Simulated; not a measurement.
# C8Cs4As2Li2, r2SCAN: a self-consistent calculation at fixed positions

Program: an electronic-structure code (development build), plane waves with its own PAW datasets. The cell is a known structure type with other elements put in, at an estimated volume. It was generated, and needn't be a real material.

## Input

Lengths are in Å, energies in eV and positions fractional. Keys for the starting density, mixing and convergence are left out.

```yaml
crystal:
  lattice:
    - [5.875026, 0.0, 0.0]
    - [2.937513, -6.025744, 0.0]
    - [0.0, 0.0, -8.074713]
  atoms:
    - { symbol: C, position: [0.3648, 0.2704, 0.3687] }
    - { symbol: C, position: [0.6352, 0.7296, 0.8687] }
    - { symbol: Cs, position: [0.3953, 0.2094, 0.0] }
    - { symbol: Cs, position: [0.6047, 0.7906, 0.5] }
    - { symbol: C, position: [0.1687, 0.6626, 0.5136] }
    - { symbol: C, position: [0.8313, 0.3374, 0.0136] }
    - { symbol: As, position: [0.3031, 0.3938, 0.5543] }
    - { symbol: As, position: [0.6969, 0.6062, 0.0543] }
    - { symbol: Li, position: [0.7932, 0.4136, 0.7661] }
    - { symbol: Li, position: [0.2068, 0.5864, 0.2661] }
    - { symbol: C, position: [0.1039, 0.3212, 0.6587] }
    - { symbol: C, position: [0.8961, 0.6788, 0.1587] }
    - { symbol: C, position: [0.5749, 0.3212, 0.6587] }
    - { symbol: C, position: [0.4251, 0.6788, 0.1587] }
    - { symbol: Cs, position: [0.9357, 0.1286, 0.3484] }
    - { symbol: Cs, position: [0.0643, 0.8714, 0.8484] }
kpoints:
  mp_grid: { grid: [4, 3, 3], shift: [0.5, 0.0, 0.5] }
magnetization:
  spin_polarized: false
scf:
  occupations: { method: fermi_dirac }
  lower_state_search: "off"
hamiltonian:
  pseudopotentials: { kind: paw }
  xc: r2scan
total_charge: 1
basis:
  ecutwfc: 500
```

## Result

- Free energy: -34867.8039 eV per cell, -2179.2377 eV per atom (its zero depends on the PAW datasets)
- Energy extrapolated to zero smearing: -34867.5996 eV per cell
- Valence electrons: 103
- k-points at the start of the run: 12
- Spin: not polarised

Electrons near each atom are the smooth valence density's integral over a sphere (radii in Å: C 1.06, Cs 1.40, As 1.40, Li 1.40). The spheres may overlap, only waves up to 11 Å⁻¹ are summed, and the values aren't ionic charges.

| Atom | Electrons |
|---|---|
| C 1 | 3.74 |
| C 2 | 3.74 |
| Cs 3 | 6.71 |
| Cs 4 | 6.71 |
| C 5 | 3.78 |
| C 6 | 3.78 |
| As 7 | 16.78 |
| As 8 | 16.78 |
| Li 9 | 4.00 |
| Li 10 | 4.00 |
| C 11 | 3.74 |
| C 12 | 3.74 |
| C 13 | 3.74 |
| C 14 | 3.74 |
| Cs 15 | 6.70 |
| Cs 16 | 6.70 |

Long-wave Fourier components of the smooth valence density, as its integral over the cell times exp(-iG·r), in electrons:

| h k l | d, Å | Re | Im |
|---|---|---|---|
| 0 1 0 | 6.026 | -23.4 | 0.00 |
| 1 0 0 | 5.281 | -7.27 | 0.00 |
| 1 1 0 | 5.281 | -7.27 | 0.00 |
| 0 1 1 | 4.829 | 5.72 | 13.3 |
| 0 1 -1 | 4.829 | -5.72 | 13.3 |
| 1 0 1 | 4.420 | 4.19 | 22.4 |
| 1 0 -1 | 4.420 | -4.19 | 22.4 |
| 1 1 1 | 4.420 | -4.19 | -22.4 |
| 1 1 -1 | 4.420 | 4.19 | -22.4 |
| 0 0 2 | 4.037 | 20.4 | -10.9 |
| 0 1 2 | 3.354 | -10.1 | 18.7 |
| 0 1 -2 | 3.354 | -10.1 | -18.7 |
| 1 2 0 | 3.316 | 20.2 | 0.00 |
| 1 -1 0 | 3.316 | 20.2 | 0.00 |

This state isn't known to be the ground state.
